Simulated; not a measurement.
# Co2F4, r2SCAN: a self-consistent calculation at fixed positions

Program: an electronic-structure code (development build), plane waves with its own PAW datasets. The cell is a known structure type with other elements put in, at an estimated volume. It was generated, and needn't be a real material.

## Input

Lengths are in Å, energies in eV and positions fractional. Keys for the starting density, mixing and convergence are left out.

```yaml
crystal:
  lattice:
    - [4.86573267, 0.0, 0.0]
    - [0.0, 4.86573267, 0.0]
    - [0.0, 0.0, 3.19849753]
  atoms:
    - { symbol: Co, position: [0.0, 0.0, 0.0], spin: 3.0 }
    - { symbol: Co, position: [0.5, 0.5, 0.5], spin: -3.0 }
    - { symbol: F, position: [0.304, 0.304, 0.0] }
    - { symbol: F, position: [0.696, 0.696, 0.0] }
    - { symbol: F, position: [0.804, 0.196, 0.5] }
    - { symbol: F, position: [0.196, 0.804, 0.5] }
kpoints:
  mp_grid: { grid: [4, 4, 6], shift: [0.0, 0.0, 0.5] }
magnetization:
  spin_polarized: true
scf:
  occupations: { method: fermi_dirac, width: 0.0166 }
hamiltonian:
  pseudopotentials: { kind: paw }
  xc: r2scan
basis:
  ecutwfc: 500
```

## Result

- Free energy: -13503.8134 eV per cell, -2250.6356 eV per atom (its zero depends on the PAW datasets)
- Energy extrapolated to zero smearing: -13503.8134 eV per cell
- Valence electrons: 62
- k-points at the start of the run: 21
- Spin: collinear
- Total spin moment of the cell: about 0.0 μB

Electrons near each atom are the smooth valence density's integral over a sphere (radii in Å: Co 1.39, F 0.96). The spheres may overlap, only waves up to 11 Å⁻¹ are summed, and the values aren't ionic charges. The spin moments are the program's own, from other spheres that don't overlap.

| Atom | Electrons | Spin moment, μB |
|---|---|---|
| Co 1 | 16.13 | 2.64 |
| Co 2 | 16.13 | -2.64 |
| F 3 | 6.75 | -0.03 |
| F 4 | 6.75 | -0.03 |
| F 5 | 6.75 | 0.03 |
| F 6 | 6.75 | 0.03 |

Long-wave Fourier components of the smooth valence density, as its integral over the cell times exp(-iG·r), in electrons:

| h k l | d, Å | Re | Im |
|---|---|---|---|
| 1 1 0 | 3.441 | 28.8 | 0.00 |
| 1 -1 0 | 3.441 | 28.8 | 0.00 |
| 0 1 1 | 2.673 | 16.5 | 0.00 |
| 0 1 -1 | 2.673 | 16.5 | 0.00 |
| 1 0 1 | 2.673 | 16.5 | 0.00 |
| 1 0 -1 | 2.673 | 16.5 | 0.00 |
| 0 2 0 | 2.433 | 7.28 | 0.00 |
| 2 0 0 | 2.433 | 7.28 | 0.00 |
| 1 1 1 | 2.343 | -16.5 | 0.00 |
| 1 1 -1 | 2.343 | -16.5 | 0.00 |
| 1 -1 1 | 2.343 | 16.5 | 0.00 |
| 1 -1 -1 | 2.343 | 16.5 | 0.00 |
| 1 2 0 | 2.176 | 10.3 | 0.00 |
| 1 -2 0 | 2.176 | -10.3 | 0.00 |

This state isn't known to be the ground state.
